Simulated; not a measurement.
# Ag5B2O6, PBE: a self-consistent calculation at fixed positions

Program: an electronic-structure code (development build), plane waves with its own PAW datasets. The cell is a crystal's, with a point defect. It was generated, and needn't be a real material.

## Input

Lengths are in Å, energies in eV and positions fractional. Keys for the starting density, mixing and convergence are left out.

```yaml
crystal:
  lattice:
    - [5.012165, 8.641033, -0.095042]
    - [0.006568, -0.041374, 3.445229]
    - [5.006574, -2.864589, -1.103943]
  atoms:
    - { symbol: Ag, position: [0.249856, 0.296626, 0.754251] }
    - { symbol: Ag, position: [0.745561, 0.753148, 0.247252] }
    - { symbol: Ag, position: [0.256529, 0.745611, 0.240736] }
    - { symbol: Ag, position: [0.51629, 0.017702, 0.023928] }
    - { symbol: Ag, position: [0.004882, 0.504336, 0.472935] }
    - { symbol: B, position: [0.99266, 0.998121, 0.996521] }
    - { symbol: B, position: [0.504375, 0.506706, 0.481238] }
    - { symbol: O, position: [0.413991, 0.426192, 0.281017] }
    - { symbol: O, position: [0.927325, 0.911482, 0.786492] }
    - { symbol: O, position: [0.443002, 0.586629, 0.690105] }
    - { symbol: O, position: [0.922526, 0.095422, 0.227734] }
    - { symbol: O, position: [0.140123, 0.987173, 0.008497] }
    - { symbol: O, position: [0.63651, 0.482843, 0.497532] }
kpoints:
  mp_grid: { grid: [2, 5, 3], shift: [0.5, 0.5, 0.5] }
magnetization:
  spin_polarized: true
scf:
  occupations: { method: fermi_dirac }
hamiltonian:
  pseudopotentials: { kind: paw }
  xc: pbe
total_charge: -2
basis:
  ecutwfc: 420
```

## Result

- Free energy: -41648.1958 eV per cell, -3203.7074 eV per atom (its zero depends on the PAW datasets)
- Energy extrapolated to zero smearing: -41648.1578 eV per cell
- Valence electrons: 139
- k-points at the start of the run: 15
- Spin: collinear, with every site's spin moment under 0.01 μB

Electrons near each atom are the smooth valence density's integral over a sphere (radii in Å: Ag 1.40, B 1.15, O 0.95). The spheres may overlap, only waves up to 11 Å⁻¹ are summed, and the values aren't ionic charges.

| Atom | Electrons |
|---|---|
| Ag 1 | 18.02 |
| Ag 2 | 18.11 |
| Ag 3 | 18.29 |
| Ag 4 | 18.04 |
| Ag 5 | 18.17 |
| B 6 | 4.51 |
| B 7 | 5.36 |
| O 8 | 5.83 |
| O 9 | 5.78 |
| O 10 | 5.85 |
| O 11 | 5.80 |
| O 12 | 5.77 |
| O 13 | 5.85 |

Long-wave Fourier components of the smooth valence density, as its integral over the cell times exp(-iG·r), in electrons:

| h k l | d, Å | Re | Im |
|---|---|---|---|
| 1 0 0 | 9.988 | -1.32 | -16.5 |
| 0 0 1 | 5.776 | 0.60 | -23.0 |
| 1 0 1 | 5.010 | -0.77 | -4.21 |
| 2 0 0 | 4.994 | -1.11 | 2.53 |
| 1 0 -1 | 4.991 | -31.4 | -5.88 |
| 2 0 1 | 3.786 | -1.83 | 8.98 |
| 2 0 -1 | 3.770 | -3.48 | -13.3 |
| 0 1 0 | 3.388 | -4.53 | 13.2 |
| 3 0 0 | 3.329 | 2.57 | 17.4 |
| 1 -1 0 | 3.226 | 8.66 | 5.40 |
| 1 1 0 | 3.192 | -15.2 | 7.05 |
| 0 1 -1 | 3.184 | 11.9 | 2.43 |
| 1 -1 1 | 3.050 | -1.88 | 15.7 |
| 1 1 -1 | 3.017 | 2.63 | 11.1 |

This state isn't known to be the ground state.
